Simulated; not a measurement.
# Mn4Ca4Ge4, PBE: a self-consistent calculation at fixed positions

Program: an electronic-structure code (development build), plane waves with its own PAW datasets. The cell is a slab in vacuum. It was generated, and needn't be a real material.

## Input

Lengths are in Å, energies in eV and positions fractional. Keys for the starting density, mixing and convergence are left out.

```yaml
crystal:
  lattice:
    - [7.448511, 0.0, 0.0]
    - [0.024892, -4.051832, 0.0]
    - [0.0, 0.0, 15.82304]
  atoms:
    - { symbol: Mn, position: [0.980173, 0.101151, 0.066211] }
    - { symbol: Mn, position: [0.988142, 0.032863, 0.341433] }
    - { symbol: Mn, position: [0.015817, 0.497239, 0.214571] }
    - { symbol: Mn, position: [0.986957, 0.509093, 0.458761] }
    - { symbol: Ca, position: [0.663475, 0.046972, 0.194114] }
    - { symbol: Ca, position: [0.629775, 0.957675, 0.466095] }
    - { symbol: Ca, position: [0.322916, 0.499468, 0.066011] }
    - { symbol: Ca, position: [0.32726, 0.461128, 0.340958] }
    - { symbol: Ge, position: [0.198586, 0.011966, 0.213562] }
    - { symbol: Ge, position: [0.168888, 0.067658, 0.465014] }
    - { symbol: Ge, position: [0.780434, 0.510816, 0.06655] }
    - { symbol: Ge, position: [0.736738, 0.487148, 0.321811] }
kpoints:
  mp_grid: { grid: [3, 5, 1], shift: [0.0, 0.0, 0.0] }
magnetization:
  spin_polarized: false
scf:
  occupations: { method: fermi_dirac }
  lower_state_search: "off"
hamiltonian:
  pseudopotentials: { kind: paw }
  xc: pbe
basis:
  ecutwfc: 420
```

## Result

- Free energy: -40037.9846 eV per cell, -3336.4987 eV per atom (its zero depends on the PAW datasets)
- Energy extrapolated to zero smearing: -40037.6332 eV per cell
- Valence electrons: 156
- k-points at the start of the run: 8
- Spin: not polarised

Electrons near each atom are the smooth valence density's integral over a sphere (radii in Å: Mn 1.40, Ca 1.40, Ge 1.40). The spheres may overlap, only waves up to 11 Å⁻¹ are summed, and the values aren't ionic charges.

| Atom | Electrons |
|---|---|
| Mn 1 | 14.25 |
| Mn 2 | 14.44 |
| Mn 3 | 14.37 |
| Mn 4 | 14.33 |
| Ca 5 | 8.50 |
| Ca 6 | 8.36 |
| Ca 7 | 8.36 |
| Ca 8 | 8.54 |
| Ge 9 | 13.09 |
| Ge 10 | 13.12 |
| Ge 11 | 12.95 |
| Ge 12 | 12.95 |

Long-wave Fourier components of the smooth valence density, as the integral over the cell of the density times exp(-iG·r), in electrons:

| h k l | d, Å | Re | Im |
|---|---|---|---|
| 0 0 1 | 15.823 | -11.8 | -94.2 |
| 0 0 2 | 7.912 | 7.45 | 3.23 |
| 1 0 0 | 7.448 | 49.5 | 2.89 |
| 1 0 1 | 6.739 | -3.23 | -21.6 |
| 1 0 -1 | 6.739 | -6.42 | 36.6 |
| 1 0 2 | 5.423 | 5.66 | 3.35 |
| 1 0 -2 | 5.423 | 3.61 | 1.24 |
| 0 0 3 | 5.274 | -4.88 | -29.9 |
| 1 0 3 | 4.304 | 2.45 | 2.41 |
| 1 0 -3 | 4.304 | -11.4 | 24.0 |
| 0 1 0 | 4.052 | -3.98 | -16.9 |
| 0 0 4 | 3.956 | 14.9 | -5.70 |
| 0 1 1 | 3.925 | -18.2 | 1.26 |
| 0 1 -1 | 3.925 | 2.22 | -5.31 |

This state isn't known to be the ground state. Spin polarisation was switched off, and a magnetic state may lie much lower.
